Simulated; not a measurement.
# Ru6Mo2, BLYP: a self-consistent calculation at fixed positions

Program: an electronic-structure code (development build), plane waves with its own PAW datasets. The cell is a known structure type with other elements put in, then strained and with its atoms displaced. It was generated, and needn't be a real material.

## Input

Lengths are in Å, energies in eV and positions fractional. Keys for the starting density, mixing and convergence are left out.

```yaml
crystal:
  lattice:
    - [2.729361, 4.684719, 0.042406]
    - [-2.766942, 4.706416, -0.075136]
    - [0.094584, -0.015206, 4.334698]
  atoms:
    - { symbol: Ru, position: [0.837304, 0.82595, 0.259143] }
    - { symbol: Ru, position: [0.173362, 0.666104, 0.750575] }
    - { symbol: Ru, position: [0.33171, 0.832982, 0.240009] }
    - { symbol: Ru, position: [0.169805, 0.164994, 0.743911] }
    - { symbol: Ru, position: [0.839057, 0.330996, 0.254586] }
    - { symbol: Ru, position: [0.669801, 0.152582, 0.759919] }
    - { symbol: Mo, position: [0.330304, 0.342364, 0.263119] }
    - { symbol: Mo, position: [0.649224, 0.669579, 0.736335] }
kpoints:
  mp_grid: { grid: [4, 4, 4], shift: [0.5, 0.0, 0.5] }
magnetization:
  spin_polarized: false
scf:
  occupations: { method: methfessel_paxton, width: 0.1384 }
  lower_state_search: "off"
hamiltonian:
  pseudopotentials: { kind: paw }
  xc: blyp
basis:
  ecutwfc: 420
```

## Result

- Free energy: -45292.6071 eV per cell, -5661.5759 eV per atom (its zero depends on the PAW datasets)
- Energy extrapolated to zero smearing: -45292.6079 eV per cell
- Valence electrons: 124
- k-points at the start of the run: 32
- Spin: not polarised

Electrons near each atom are the smooth valence density's integral over a sphere (radii in Å: Ru 1.40, Mo 1.40). The spheres may overlap, only waves up to 11 Å⁻¹ are summed, and the values aren't ionic charges.

| Atom | Electrons |
|---|---|
| Ru 1 | 15.46 |
| Ru 2 | 15.52 |
| Ru 3 | 15.52 |
| Ru 4 | 15.47 |
| Ru 5 | 15.46 |
| Ru 6 | 15.45 |
| Mo 7 | 12.95 |
| Mo 8 | 12.97 |

Long-wave Fourier components of the smooth valence density, as its integral over the cell times exp(-iG·r), in electrons:

| h k l | d, Å | Re | Im |
|---|---|---|---|
| 0 1 0 | 4.757 | 2.38 | 1.29 |
| 1 0 0 | 4.725 | 1.56 | -1.49 |
| 1 1 0 | 4.695 | 2.50 | -0.23 |
| 0 0 1 | 4.332 | -1.70 | 0.01 |
| 0 1 -1 | 3.270 | -2.20 | -1.62 |
| 1 0 1 | 3.248 | 3.28 | -2.36 |
| 1 1 -1 | 3.195 | 4.93 | -0.12 |
| 1 1 1 | 3.173 | -1.72 | 0.49 |
| 1 0 -1 | 3.141 | -4.26 | 1.47 |
| 0 1 1 | 3.140 | 4.30 | 1.74 |
| 1 -1 0 | 2.746 | -3.79 | 2.30 |
| 1 2 0 | 2.729 | -3.88 | 1.12 |
| 2 1 0 | 2.711 | -3.90 | -0.29 |
| 0 2 0 | 2.378 | -27.2 | -0.76 |

This state isn't known to be the ground state.
